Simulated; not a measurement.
# Ni2S2O8, r2SCAN +U: a self-consistent calculation at fixed positions

Program: an electronic-structure code (development build), plane waves with its own PAW datasets. The cell is a known structure type with other elements put in, at an estimated volume. It was generated, and needn't be a real material.

## Input

Lengths are in Å, energies in eV and positions fractional. Keys for the starting density, mixing and convergence are left out.

```yaml
crystal:
  lattice:
    - [2.52338141, 3.84350598, 0.0]
    - [2.52338141, -3.84350598, 0.0]
    - [0.0, 0.0, -6.33620994]
  atoms:
    - { symbol: Ni, position: [0.0, 0.0, 0.0] }
    - { symbol: Ni, position: [0.0, 0.0, 0.5] }
    - { symbol: S, position: [0.37, 0.63, 0.75] }
    - { symbol: S, position: [0.63, 0.37, 0.25] }
    - { symbol: O, position: [0.25, 0.75, 0.94] }
    - { symbol: O, position: [0.75, 0.25, 0.44] }
    - { symbol: O, position: [0.75, 0.25, 0.06] }
    - { symbol: O, position: [0.25, 0.75, 0.56] }
    - { symbol: O, position: [0.72, 0.78, 0.75] }
    - { symbol: O, position: [0.28, 0.22, 0.25] }
    - { symbol: O, position: [0.78, 0.72, 0.25] }
    - { symbol: O, position: [0.22, 0.28, 0.75] }
kpoints:
  mp_grid: { grid: [4, 4, 3], shift: [0.0, 0.0, 0.0] }
magnetization:
  spin_polarized: false
scf:
  occupations: { method: tetrahedron }
  lower_state_search: "off"
hamiltonian:
  pseudopotentials: { kind: paw }
  xc: r2scan
  hubbard:
    projectors: all-electron-ortho-atomic
    sites: [{ species: Ni, l: d, u_eff: 2.48 }]
basis:
  ecutwfc: 500
```

## Result

- Free energy: -18040.4518 eV per cell, -1503.3710 eV per atom (its zero depends on the PAW datasets)
- Valence electrons: 96
- k-points at the start of the run: 14
- Spin: not polarised

Electrons near each atom are the smooth valence density's integral over a sphere (radii in Å: Ni 1.38, S 1.32, O 0.95). The spheres may overlap, only waves up to 11 Å⁻¹ are summed, and the values aren't ionic charges.

| Atom | Electrons |
|---|---|
| Ni 1 | 17.85 |
| Ni 2 | 17.85 |
| S 3 | 9.77 |
| S 4 | 9.77 |
| O 5 | 5.93 |
| O 6 | 5.93 |
| O 7 | 5.93 |
| O 8 | 5.93 |
| O 9 | 6.00 |
| O 10 | 6.00 |
| O 11 | 6.00 |
| O 12 | 6.00 |

Eigenvalues of the Hubbard occupation matrices (for one spin):

- Ni 1 3d: 0.34 0.89 0.99 1.00 1.00
- Ni 2 3d: 0.34 0.89 0.99 1.00 1.00

Long-wave Fourier components of the smooth valence density, as its integral over the cell times exp(-iG·r), in electrons:

| h k l | d, Å | Re | Im |
|---|---|---|---|
| 1 0 0 | 4.219 | 25.7 | 0.00 |
| 0 1 0 | 4.219 | 25.7 | 0.00 |
| 1 -1 0 | 3.844 | 27.5 | 0.00 |
| 0 1 1 | 3.512 | -11.2 | 0.00 |
| 0 1 -1 | 3.512 | 11.2 | 0.00 |
| 1 0 1 | 3.512 | 11.2 | 0.00 |
| 1 0 -1 | 3.512 | -11.2 | 0.00 |
| 1 -1 1 | 3.286 | -11.9 | 0.00 |
| 1 -1 -1 | 3.286 | 11.9 | 0.00 |
| 0 0 2 | 3.168 | 17.9 | 0.00 |
| 0 1 2 | 2.533 | 26.9 | 0.00 |
| 0 1 -2 | 2.533 | 26.9 | 0.00 |
| 1 0 2 | 2.533 | 26.9 | 0.00 |
| 1 0 -2 | 2.533 | 26.9 | 0.00 |

This state isn't known to be the ground state.
